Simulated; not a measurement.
# Ba2O6MnW, r2SCAN: a self-consistent calculation at fixed positions

Program: an electronic-structure code (development build), plane waves with its own PAW datasets. The cell matches entry 1528638 of the Crystallography Open Database, at 1.012 times its volume per atom.

## Input

Lengths are in Å, energies in eV and positions fractional. Keys for the starting density, mixing and convergence are left out.

```yaml
crystal:
  lattice:
    - [0.0, 4.113118, 4.113118]
    - [4.113118, 0.0, 4.113118]
    - [4.113118, 4.113118, 0.0]
  atoms:
    - { symbol: Ba, position: [0.25, 0.25, 0.25] }
    - { symbol: Ba, position: [0.75, 0.75, 0.75] }
    - { symbol: O, position: [0.75, 0.25, 0.25] }
    - { symbol: O, position: [0.25, 0.75, 0.25] }
    - { symbol: O, position: [0.25, 0.75, 0.75] }
    - { symbol: O, position: [0.75, 0.25, 0.75] }
    - { symbol: O, position: [0.25, 0.25, 0.75] }
    - { symbol: O, position: [0.75, 0.75, 0.25] }
    - { symbol: Mn, position: [0.0, 0.0, 0.0] }
    - { symbol: W, position: [0.5, 0.5, 0.5] }
kpoints:
  mp_grid: { grid: [4, 4, 4], shift: [0.0, 0.0, 0.0] }
magnetization:
  spin_polarized: false
scf:
  occupations: { method: gaussian, width: 0.1269 }
  lower_state_search: "off"
hamiltonian:
  pseudopotentials: { kind: paw }
  xc: r2scan
basis:
  ecutwfc: 500
```

## Result

- Free energy: -29650.7199 eV per cell, -2965.0720 eV per atom (its zero depends on the PAW datasets)
- Energy extrapolated to zero smearing: -29650.6841 eV per cell
- Valence electrons: 85
- k-points at the start of the run: 8
- Spin: not polarised

Electrons near each atom are the smooth valence density's integral over a sphere (radii in Å: Ba 1.40, O 0.95, Mn 1.40, W 1.40). The spheres may overlap, only waves up to 11 Å⁻¹ are summed, and the values aren't ionic charges.

| Atom | Electrons |
|---|---|
| Ba 1 | 7.37 |
| Ba 2 | 7.37 |
| O 3 | 5.68 |
| O 4 | 5.68 |
| O 5 | 5.68 |
| O 6 | 5.68 |
| O 7 | 5.68 |
| O 8 | 5.68 |
| Mn 9 | 14.71 |
| W 10 | 12.52 |

Long-wave Fourier components of the smooth valence density, as the integral over the cell of the density times exp(-iG·r), in electrons:

| h k l | d, Å | Re | Im |
|---|---|---|---|
| 0 0 1 | 4.749 | 2.34 | 0.00 |
| 0 1 0 | 4.749 | 2.34 | 0.00 |
| 1 0 0 | 4.749 | 2.34 | 0.00 |
| 1 1 1 | 4.749 | 2.34 | 0.00 |
| 0 1 1 | 4.113 | 21.0 | 0.00 |
| 1 0 1 | 4.113 | 21.0 | 0.00 |
| 1 1 0 | 4.113 | 21.0 | 0.00 |
| 0 1 -1 | 2.908 | 14.5 | 0.00 |
| 1 0 -1 | 2.908 | 14.5 | 0.00 |
| 1 1 2 | 2.908 | 14.5 | 0.00 |
| 1 2 1 | 2.908 | 14.5 | 0.00 |
| 1 -1 0 | 2.908 | 14.5 | 0.00 |
| 2 1 1 | 2.908 | 14.5 | 0.00 |
| 1 1 -1 | 2.480 | 3.47 | 0.00 |

This state isn't known to be the ground state. Spin polarisation was switched off, and a magnetic state may lie much lower.
